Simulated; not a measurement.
# Sm3In3B3, PBE: a self-consistent calculation at fixed positions

Program: an electronic-structure code (development build), plane waves with its own PAW datasets. The cell is a known structure type with other elements put in, at an estimated volume. It was generated, and needn't be a real material.

## Input

Lengths are in Å, energies in eV and positions fractional. Keys for the starting density, mixing and convergence are left out.

```yaml
crystal:
  lattice:
    - [3.60351889, 6.24147707, 0.0]
    - [-3.60351889, 6.24147707, 0.0]
    - [0.0, 0.0, 4.45221334]
  atoms:
    - { symbol: Sm, position: [0.56823, 0.43177, 0.0], spin: 5.0 }
    - { symbol: Sm, position: [0.43177, 0.0, 0.0], spin: 5.0 }
    - { symbol: Sm, position: [0.0, 0.56823, 0.0], spin: 5.0 }
    - { symbol: In, position: [0.0, 0.0, 0.0] }
    - { symbol: B, position: [0.2428, 0.7572, 0.5] }
    - { symbol: B, position: [0.7572, 0.0, 0.5] }
    - { symbol: B, position: [0.0, 0.2428, 0.5] }
    - { symbol: In, position: [0.3333, 0.3334, 0.5] }
    - { symbol: In, position: [0.6667, 0.6666, 0.5] }
kpoints:
  mp_grid: { grid: [3, 3, 4], shift: [0.0, 0.0, 0.5] }
magnetization:
  spin_polarized: true
scf:
  occupations: { method: methfessel_paxton, width: 0.0261 }
hamiltonian:
  pseudopotentials: { kind: paw }
  xc: pbe
basis:
  ecutwfc: 420
```

## Result

- Free energy: -41989.1764 eV per cell, -4665.4640 eV per atom (its zero depends on the PAW datasets)
- Energy extrapolated to zero smearing: -41989.1763 eV per cell
- Valence electrons: 96
- k-points at the start of the run: 18 (the crystal's symmetry wasn't imposed)
- Spin: collinear
- Total spin moment of the cell: about 17.7 μB

Electrons near each atom are the smooth valence density's integral over a sphere (radii in Å: Sm 1.40, In 1.40, B 1.15). The spheres may overlap, only waves up to 11 Å⁻¹ are summed, and the values aren't ionic charges. The spin moments are the program's own, from other spheres that don't overlap.

| Atom | Electrons | Spin moment, μB |
|---|---|---|
| Sm 1 | 13.79 | 5.65 |
| Sm 2 | 13.79 | 5.65 |
| Sm 3 | 13.79 | 5.65 |
| In 4 | 11.42 | 0.00 |
| B 5 | 2.15 | -0.05 |
| B 6 | 2.14 | -0.07 |
| B 7 | 2.15 | -0.05 |
| In 8 | 11.64 | 0.02 |
| In 9 | 11.64 | 0.02 |

Long-wave Fourier components of the smooth valence density, as its integral over the cell times exp(-iG·r), in electrons:

| h k l | d, Å | Re | Im |
|---|---|---|---|
| 0 1 0 | 6.242 | -8.36 | 0.00 |
| 1 0 0 | 6.242 | -8.35 | 0.00 |
| 1 1 0 | 6.242 | -8.35 | 0.00 |
| 0 0 1 | 4.452 | 18.9 | -0.01 |
| 0 1 1 | 3.625 | 7.25 | 0.00 |
| 0 1 -1 | 3.625 | 7.25 | 0.00 |
| 1 0 1 | 3.625 | 7.23 | 0.00 |
| 1 0 -1 | 3.625 | 7.23 | 0.00 |
| 1 1 1 | 3.625 | 7.23 | 0.00 |
| 1 1 -1 | 3.625 | 7.23 | 0.00 |
| 1 -1 0 | 3.603 | 12.9 | -12.9 |
| 1 2 0 | 3.603 | 12.9 | -12.9 |
| 2 1 0 | 3.603 | 12.9 | 12.9 |
| 0 2 0 | 3.121 | 19.4 | 0.00 |

This state isn't known to be the ground state. An open f shell has many self-consistent states, and a run often ends in a higher one.
